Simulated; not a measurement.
# Ge8S16Se, a composed functional: a self-consistent calculation at fixed positions

Program: an electronic-structure code (development build), plane waves with its own PAW datasets. The cell is a crystal's, with a point defect. It was generated, and needn't be a real material.

## Input

Lengths are in Å, energies in eV and positions fractional. Keys for the starting density, mixing and convergence are left out.

```yaml
crystal:
  lattice:
    - [-4.874757, 2.737759, 8.669042]
    - [4.926237, -9.169502, 3.244393]
    - [4.851141, 2.878125, 2.828365]
  atoms:
    - { symbol: Ge, position: [0.118519, 0.561236, 0.561149] }
    - { symbol: Ge, position: [0.126143, 0.054124, 0.063225] }
    - { symbol: Ge, position: [0.626697, 0.814176, 0.798465] }
    - { symbol: Ge, position: [0.625755, 0.301543, 0.29799] }
    - { symbol: Ge, position: [0.369949, 0.689269, 0.691821] }
    - { symbol: Ge, position: [0.3651, 0.187264, 0.187331] }
    - { symbol: Ge, position: [0.872808, 0.945302, 0.929171] }
    - { symbol: Ge, position: [0.874553, 0.442735, 0.451543] }
    - { symbol: S, position: [0.441677, 0.6671, 0.014185] }
    - { symbol: S, position: [0.434751, 0.1676, 0.511836] }
    - { symbol: S, position: [0.933357, 0.419071, 0.747711] }
    - { symbol: S, position: [0.948503, 0.920234, 0.247039] }
    - { symbol: S, position: [0.059481, 0.074455, 0.760517] }
    - { symbol: S, position: [0.072474, 0.581691, 0.26106] }
    - { symbol: S, position: [0.560875, 0.82957, 0.494879] }
    - { symbol: S, position: [0.554296, 0.342952, 0.98228] }
    - { symbol: S, position: [0.1905, 0.264515, 0.150627] }
    - { symbol: S, position: [0.19101, 0.767805, 0.672904] }
    - { symbol: S, position: [0.694435, 0.006056, 0.907955] }
    - { symbol: S, position: [0.678513, 0.52481, 0.42917] }
    - { symbol: S, position: [0.298709, 0.500735, 0.579185] }
    - { symbol: S, position: [0.304747, 0.985269, 0.073744] }
    - { symbol: S, position: [0.81705, 0.238449, 0.332916] }
    - { symbol: S, position: [0.801313, 0.748328, 0.809706] }
    - { symbol: Se, position: [0.425911, 0.948993, 0.679612] }
kpoints:
  mp_grid: { grid: [2, 2, 3], shift: [0.5, 0.0, 0.0] }
magnetization:
  spin_polarized: false
scf:
  occupations: { method: fermi_dirac, width: 0.0121 }
  lower_state_search: "off"
hamiltonian:
  pseudopotentials: { kind: paw }
  xc: { exchange: r2scan, correlation: pbe }
basis:
  ecutwfc: 500
```

## Result

- Free energy: -54393.0721 eV per cell, -2175.7229 eV per atom (its zero depends on the PAW datasets)
- Energy extrapolated to zero smearing: -54393.0721 eV per cell
- Valence electrons: 224
- k-points at the start of the run: 6
- Spin: not polarised

Electrons near each atom are the smooth valence density's integral over a sphere (radii in Å: Ge 1.40, S 1.32, Se 1.40). The spheres may overlap, only waves up to 11 Å⁻¹ are summed, and the values aren't ionic charges.

| Atom | Electrons |
|---|---|
| Ge 1 | 13.60 |
| Ge 2 | 13.48 |
| Ge 3 | 13.51 |
| Ge 4 | 12.97 |
| Ge 5 | 13.25 |
| Ge 6 | 13.12 |
| Ge 7 | 13.37 |
| Ge 8 | 13.18 |
| S 9 | 5.27 |
| S 10 | 5.36 |
| S 11 | 5.51 |
| S 12 | 5.38 |
| S 13 | 5.49 |
| S 14 | 5.53 |
| S 15 | 5.48 |
| S 16 | 5.24 |
| S 17 | 5.35 |
| S 18 | 5.34 |
| S 19 | 5.49 |
| S 20 | 5.16 |
| S 21 | 5.49 |
| S 22 | 5.42 |
| S 23 | 5.28 |
| S 24 | 5.48 |
| Se 25 | 15.05 |

Long-wave Fourier components of the smooth valence density, as the integral over the cell of the density times exp(-iG·r), in electrons:

| h k l | d, Å | Re | Im |
|---|---|---|---|
| 0 1 0 | 10.627 | 16.1 | 6.53 |
| 1 0 0 | 10.010 | -12.4 | -8.17 |
| 1 -1 0 | 8.157 | -14.6 | -1.22 |
| 1 1 0 | 6.646 | -9.62 | -10.5 |
| 0 0 1 | 6.203 | -6.75 | 16.4 |
| 1 0 1 | 5.685 | 6.86 | -10.4 |
| 0 1 1 | 5.677 | -8.98 | 7.38 |
| 0 2 0 | 5.313 | 13.3 | 7.47 |
| 1 -2 0 | 5.144 | 92.2 | 2.13 |
| 0 1 -1 | 5.086 | 105 | -16.7 |
| 1 1 1 | 5.013 | 19.2 | -5.90 |
| 1 -1 1 | 5.013 | 9.61 | -12.4 |
| 2 0 0 | 5.005 | 5.03 | 9.65 |
| 1 0 -1 | 4.939 | 1.41 | 11.3 |

This state isn't known to be the ground state.
